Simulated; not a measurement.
# BrLi2Au, r2SCAN: a self-consistent calculation at fixed positions

Program: an electronic-structure code (development build), plane waves with its own PAW datasets. The cell is a known structure type with other elements put in, then strained and with its atoms displaced. It was generated, and needn't be a real material.

## Input

Lengths are in Å, energies in eV and positions fractional. Keys for the starting density, mixing and convergence are left out.

```yaml
crystal:
  lattice:
    - [0.075165, 3.445349, 3.402535]
    - [3.454016, 0.039257, 3.438443]
    - [3.423881, 3.451122, 0.069393]
  atoms:
    - { symbol: Br, position: [0.040043, 0.990171, 0.974536] }
    - { symbol: Li, position: [0.209923, 0.207122, 0.303867] }
    - { symbol: Au, position: [0.775193, 0.748808, 0.711357] }
    - { symbol: Li, position: [0.543551, 0.495992, 0.461928] }
kpoints:
  mp_grid: { grid: [5, 5, 5], shift: [0.0, 0.0, 0.0] }
magnetization:
  spin_polarized: false
scf:
  occupations: { method: cold, width: 0.1921 }
  lower_state_search: "off"
hamiltonian:
  pseudopotentials: { kind: paw }
  xc: r2scan
basis:
  ecutwfc: 500
```

## Result

- Free energy: -16368.0480 eV per cell, -4092.0120 eV per atom (its zero depends on the PAW datasets)
- Energy extrapolated to zero smearing: -16368.0480 eV per cell
- Valence electrons: 32
- k-points at the start of the run: 63
- Spin: not polarised

Electrons near each atom are the smooth valence density's integral over a sphere (radii in Å: Br 1.40, Li 1.40, Au 1.40). The spheres may overlap, only waves up to 11 Å⁻¹ are summed, and the values aren't ionic charges.

| Atom | Electrons |
|---|---|
| Br 1 | 6.11 |
| Li 2 | 2.43 |
| Au 3 | 17.85 |
| Li 4 | 2.45 |

Long-wave Fourier components of the smooth valence density, as its integral over the cell times exp(-iG·r), in electrons:

| h k l | d, Å | Re | Im |
|---|---|---|---|
| 1 1 1 | 4.003 | 3.11 | -12.5 |
| 0 1 0 | 3.942 | 2.59 | 12.6 |
| 0 0 1 | 3.895 | -2.02 | 12.1 |
| 1 0 0 | 3.886 | 4.84 | 11.6 |
| 1 0 1 | 3.428 | -9.50 | -1.28 |
| 0 1 1 | 3.400 | -9.24 | -1.80 |
| 1 1 0 | 3.385 | -9.18 | -0.12 |
| 1 2 1 | 2.437 | 14.2 | 1.73 |
| 1 1 2 | 2.430 | 13.7 | 3.42 |
| 2 1 1 | 2.420 | 14.0 | -0.84 |
| 1 -1 0 | 2.399 | 13.8 | -2.53 |
| 0 1 -1 | 2.397 | 13.5 | -1.73 |
| 1 0 -1 | 2.362 | 12.5 | -4.04 |
| 2 1 2 | 2.082 | -1.74 | 5.87 |

This state isn't known to be the ground state.
